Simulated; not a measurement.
# F2Br6, PBE with spin-orbit coupling: a self-consistent calculation at fixed positions

Program: an electronic-structure code (development build), plane waves with its own PAW datasets. The cell is a known structure type with other elements put in, at an estimated volume, with no exact symmetry. It was generated, and needn't be a real material.

## Input

Lengths are in Å, energies in eV and positions fractional. Keys for the starting density, mixing and convergence are left out.

```yaml
crystal:
  lattice:
    - [3.76794421, 6.42518966, -0.09310257]
    - [-3.72649906, 6.40126136, -0.1857795]
    - [0.05129558, -0.08911934, 4.11400096]
  atoms:
    - { symbol: F, position: [0.320472, 0.32734, 0.219448] }
    - { symbol: F, position: [0.666778, 0.662188, 0.722511] }
    - { symbol: Br, position: [0.3661, 0.891646, 0.256316] }
    - { symbol: Br, position: [0.076708, 0.289811, 0.710293] }
    - { symbol: Br, position: [0.729943, 0.354459, 0.26376] }
    - { symbol: Br, position: [0.622331, 0.119531, 0.760323] }
    - { symbol: Br, position: [0.912643, 0.677245, 0.260186] }
    - { symbol: Br, position: [0.275791, 0.613313, 0.757124] }
kpoints:
  mp_grid: { grid: [3, 3, 5], shift: [0.0, 0.5, 0.0] }
magnetization:
  noncollinear: true
  spin_orbit: true
scf:
  occupations: { method: fermi_dirac }
hamiltonian:
  pseudopotentials: { kind: paw_fr }
  xc: pbe
total_charge: -2
basis:
  ecutwfc: 420
```

## Result

- Free energy: -18303.9569 eV per cell, -2287.9946 eV per atom (its zero depends on the PAW datasets)
- Energy extrapolated to zero smearing: -18303.7504 eV per cell
- Valence electrons: 58
- k-points at the start of the run: 23
- Spin: spinor wavefunctions, with every site's spin moment under 0.01 μB

Electrons near each atom are the smooth valence density's integral over a sphere (radii in Å: F 0.96, Br 1.40). The spheres may overlap, only waves up to 11 Å⁻¹ are summed, and the values aren't ionic charges.

| Atom | Electrons |
|---|---|
| F 1 | 6.57 |
| F 2 | 6.57 |
| Br 3 | 5.89 |
| Br 4 | 5.88 |
| Br 5 | 5.89 |
| Br 6 | 5.90 |
| Br 7 | 5.88 |
| Br 8 | 5.88 |

Long-wave Fourier components of the smooth valence density, as its integral over the cell times exp(-iG·r), in electrons:

| h k l | d, Å | Re | Im |
|---|---|---|---|
| 1 0 0 | 6.489 | -5.88 | -0.20 |
| 0 1 0 | 6.448 | -9.77 | -1.69 |
| 1 1 0 | 6.409 | -7.15 | -0.94 |
| 0 0 1 | 4.110 | -1.26 | -0.09 |
| 1 -1 0 | 3.746 | 0.82 | 0.05 |
| 2 1 0 | 3.723 | 2.61 | 0.08 |
| 1 2 0 | 3.700 | 6.77 | -0.91 |
| 0 1 -1 | 3.536 | 4.41 | -0.76 |
| 1 1 -1 | 3.530 | -2.52 | 1.84 |
| 1 0 -1 | 3.473 | 3.99 | -1.05 |
| 1 0 1 | 3.472 | -5.93 | -2.47 |
| 0 1 1 | 3.400 | -3.67 | -1.44 |
| 1 1 1 | 3.393 | 3.51 | 3.88 |
| 2 0 0 | 3.244 | -9.56 | -0.08 |

This state isn't known to be the ground state.
